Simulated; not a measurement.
# I2C2O6, PBE: a self-consistent calculation at fixed positions

Program: an electronic-structure code (development build), plane waves with its own PAW datasets. The cell is a known structure type with other elements put in, then strained and with its atoms displaced. It was generated, and needn't be a real material.

## Input

Lengths are in Å, energies in eV and positions fractional. Keys for the starting density, mixing and convergence are left out.

```yaml
crystal:
  lattice:
    - [2.531027, 4.705218, -0.109253]
    - [-2.669103, 4.784937, 0.028752]
    - [-0.103077, -3.213595, 5.983228]
  atoms:
    - { symbol: I, position: [0.003001, 0.000354, 0.998318] }
    - { symbol: I, position: [0.50327, 0.49877, 0.505122] }
    - { symbol: C, position: [0.25743, 0.243482, 0.749574] }
    - { symbol: C, position: [0.747099, 0.748346, 0.248721] }
    - { symbol: O, position: [0.521839, 0.967968, 0.743278] }
    - { symbol: O, position: [0.2531, 0.523068, 0.746648] }
    - { symbol: O, position: [0.971246, 0.244971, 0.752713] }
    - { symbol: O, position: [0.468069, 0.025434, 0.250231] }
    - { symbol: O, position: [0.746182, 0.474009, 0.25077] }
    - { symbol: O, position: [0.024314, 0.757152, 0.24922] }
kpoints:
  mp_grid: { grid: [4, 4, 3], shift: [0.0, 0.0, 0.0] }
magnetization:
  spin_polarized: false
scf:
  occupations: { method: fermi_dirac }
  lower_state_search: "off"
hamiltonian:
  pseudopotentials: { kind: paw }
  xc: pbe
basis:
  ecutwfc: 420
```

## Result

- Free energy: -18916.3994 eV per cell, -1891.6399 eV per atom (its zero depends on the PAW datasets)
- Energy extrapolated to zero smearing: -18916.3176 eV per cell
- Valence electrons: 78
- k-points at the start of the run: 26
- Spin: not polarised

Electrons near each atom are the smooth valence density's integral over a sphere (radii in Å: I 1.40, C 1.06, O 0.95). The spheres may overlap, only waves up to 11 Å⁻¹ are summed, and the values aren't ionic charges.

| Atom | Electrons |
|---|---|
| I 1 | 14.83 |
| I 2 | 14.84 |
| C 3 | 4.20 |
| C 4 | 4.18 |
| O 5 | 5.68 |
| O 6 | 5.55 |
| O 7 | 5.57 |
| O 8 | 5.64 |
| O 9 | 5.56 |
| O 10 | 5.58 |

Long-wave Fourier components of the smooth valence density, as its integral over the cell times exp(-iG·r), in electrons:

| h k l | d, Å | Re | Im |
|---|---|---|---|
| 0 0 1 | 5.950 | -0.24 | 0.59 |
| 1 1 -1 | 4.604 | 0.28 | -0.76 |
| 0 1 0 | 4.509 | 0.39 | -0.01 |
| 1 0 0 | 4.307 | -0.40 | -0.15 |
| 1 1 0 | 4.157 | 13.2 | -0.96 |
| 1 0 -1 | 4.106 | 12.9 | 0.00 |
| 0 1 -1 | 4.038 | 12.4 | 0.23 |
| 1 1 -2 | 3.280 | 31.0 | 0.18 |
| 0 1 1 | 3.269 | 31.7 | -0.24 |
| 1 0 1 | 3.086 | 30.9 | -0.65 |
| 0 0 2 | 2.975 | -10.0 | -0.85 |
| 1 0 -2 | 2.872 | 0.53 | -1.10 |
| 1 1 1 | 2.828 | 0.26 | 0.19 |
| 0 1 -2 | 2.774 | -0.74 | -0.80 |

This state isn't known to be the ground state.
